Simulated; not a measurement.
# Cr2Se2, LDA: a self-consistent calculation at fixed positions

Program: an electronic-structure code (development build), plane waves with its own PAW datasets. The cell is a known structure type with other elements put in, at an estimated volume. It was generated, and needn't be a real material.

## Input

Lengths are in Å, energies in eV and positions fractional. Keys for the starting density, mixing and convergence are left out.

```yaml
crystal:
  lattice:
    - [3.55076, 0.0, 0.0]
    - [-1.77538, 3.075052, 0.0]
    - [0.0, 0.0, 5.43388]
  atoms:
    - { symbol: Cr, position: [0.0, 0.0, 0.0], spin: 2.45, spin_axis: [0.0, 0.0, 1.0] }
    - { symbol: Cr, position: [0.0, 0.0, 0.5], spin: 2.45, spin_axis: [0.55169, 0.0, -0.83405] }
    - { symbol: Se, position: [0.3333, 0.6667, 0.25] }
    - { symbol: Se, position: [0.6666, 0.3333, 0.75] }
kpoints:
  mp_grid: { grid: [6, 6, 4], shift: [0.0, 0.0, 0.5] }
magnetization:
  noncollinear: true
  spin_orbit: false
scf:
  occupations: { method: fermi_dirac, width: 0.0911 }
hamiltonian:
  pseudopotentials: { kind: paw }
  xc: lda
basis:
  ecutwfc: 420
```

## Result

The moments were held by a constraint that the input above leaves out: spin_locking {"lock_directions": true}.

- Free energy: -17413.2923 eV per cell, -4353.3231 eV per atom (its zero depends on the PAW datasets)
- Energy extrapolated to zero smearing: -17413.2455 eV per cell
- Valence electrons: 60
- k-points at the start of the run: 26
- Spin: spinor wavefunctions
- Total spin moment of the cell: about (1.3, 0.0, 0.4) μB

Electrons near each atom are the smooth valence density's integral over a sphere (radii in Å: Cr 1.40, Se 1.40). The spheres may overlap, only waves up to 11 Å⁻¹ are summed, and the values aren't ionic charges. The spin moments are the program's own, under a smooth weight round each atom that overlaps its neighbours', so an atom can show some of a neighbour's spin and they needn't add up to the total.

| Atom | Electrons | Spin moment (x, y, z), μB |
|---|---|---|
| Cr 1 | 13.74 | 0.01, 0.00, 2.04 |
| Cr 2 | 13.74 | 1.13, 0.00, -1.70 |
| Se 3 | 15.47 | 0.02, 0.00, 0.01 |
| Se 4 | 15.47 | 0.02, 0.00, 0.01 |

Long-wave Fourier components of the smooth valence density, as its integral over the cell times exp(-iG·r), in electrons:

| h k l | d, Å | Re | Im |
|---|---|---|---|
| 0 1 0 | 3.075 | 8.13 | 0.00 |
| 1 0 0 | 3.075 | 8.12 | 0.00 |
| 1 -1 0 | 3.075 | 8.12 | 0.00 |
| 0 0 2 | 2.717 | -2.79 | 0.00 |
| 0 1 1 | 2.676 | 17.4 | 0.00 |
| 0 1 -1 | 2.676 | -17.4 | 0.00 |
| 1 0 1 | 2.676 | -17.4 | -0.01 |
| 1 0 -1 | 2.676 | 17.4 | 0.01 |
| 1 -1 1 | 2.676 | 17.4 | 0.01 |
| 1 -1 -1 | 2.676 | -17.4 | -0.01 |
| 0 1 2 | 2.036 | 21.4 | 0.00 |
| 0 1 -2 | 2.036 | 21.4 | 0.00 |
| 1 0 2 | 2.036 | 21.4 | 0.00 |
| 1 0 -2 | 2.036 | 21.4 | 0.00 |
